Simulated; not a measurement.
# Si4Tb4Rh4, PBE: a self-consistent calculation at fixed positions

Program: an electronic-structure code (development build), plane waves with its own PAW datasets. The cell is a known structure type with other elements put in, then strained and with its atoms displaced. It was generated, and needn't be a real material.

## Input

Lengths are in Å, energies in eV and positions fractional. Keys for the starting density, mixing and convergence are left out.

```yaml
crystal:
  lattice:
    - [7.014226, 0.004738, 0.074493]
    - [0.002941, 4.313737, -0.034758]
    - [0.082933, -0.062339, 7.718971]
  atoms:
    - { symbol: Si, position: [0.205598, 0.256703, 0.111739] }
    - { symbol: Si, position: [0.285692, 0.747821, 0.61442] }
    - { symbol: Si, position: [0.700957, 0.246108, 0.384916] }
    - { symbol: Si, position: [0.787702, 0.757008, 0.884682] }
    - { symbol: Tb, position: [0.984329, 0.2522, 0.686961] }
    - { symbol: Tb, position: [0.504848, 0.738926, 0.189207] }
    - { symbol: Tb, position: [0.486356, 0.249602, 0.811459] }
    - { symbol: Tb, position: [0.013012, 0.746868, 0.317325] }
    - { symbol: Rh, position: [0.346604, 0.232938, 0.440097] }
    - { symbol: Rh, position: [0.163284, 0.754584, 0.93776] }
    - { symbol: Rh, position: [0.841192, 0.255442, 0.066395] }
    - { symbol: Rh, position: [0.655504, 0.752936, 0.556947] }
kpoints:
  mp_grid: { grid: [3, 4, 3], shift: [0.5, 0.5, 0.0] }
magnetization:
  spin_polarized: false
scf:
  occupations: { method: fermi_dirac }
  lower_state_search: "off"
hamiltonian:
  pseudopotentials: { kind: paw }
  xc: pbe
basis:
  ecutwfc: 420
```

## Result

- Free energy: -67920.4383 eV per cell, -5660.0365 eV per atom (its zero depends on the PAW datasets)
- Energy extrapolated to zero smearing: -67918.7860 eV per cell
- Valence electrons: 160
- k-points at the start of the run: 18
- Spin: not polarised

Electrons near each atom are the smooth valence density's integral over a sphere (radii in Å: Si 1.40, Tb 1.40, Rh 1.40). The spheres may overlap, only waves up to 11 Å⁻¹ are summed, and the values aren't ionic charges.

| Atom | Electrons |
|---|---|
| Si 1 | 3.39 |
| Si 2 | 3.40 |
| Si 3 | 3.44 |
| Si 4 | 3.33 |
| Tb 5 | 16.89 |
| Tb 6 | 16.90 |
| Tb 7 | 16.89 |
| Tb 8 | 16.89 |
| Rh 9 | 16.26 |
| Rh 10 | 16.23 |
| Rh 11 | 16.21 |
| Rh 12 | 16.24 |

Long-wave Fourier components of the smooth valence density, as its integral over the cell times exp(-iG·r), in electrons:

| h k l | d, Å | Re | Im |
|---|---|---|---|
| 0 0 1 | 7.717 | -1.21 | -0.45 |
| 1 0 0 | 7.013 | -1.20 | -0.81 |
| 1 0 1 | 5.246 | 7.49 | -0.68 |
| 1 0 -1 | 5.136 | 7.04 | -1.05 |
| 0 1 0 | 4.313 | 0.19 | 0.06 |
| 0 0 2 | 3.858 | -0.95 | 0.49 |
| 0 1 -1 | 3.791 | -28.0 | -1.40 |
| 0 1 1 | 3.739 | 24.5 | 0.48 |
| 1 1 0 | 3.677 | 0.96 | -1.50 |
| 1 -1 0 | 3.671 | -1.95 | -1.27 |
| 2 0 0 | 3.506 | 26.4 | 1.93 |
| 1 0 2 | 3.412 | 24.3 | -0.43 |
| 1 0 -2 | 3.350 | -24.7 | 0.50 |
| 1 -1 1 | 3.348 | -29.4 | 1.05 |

This state isn't known to be the ground state.
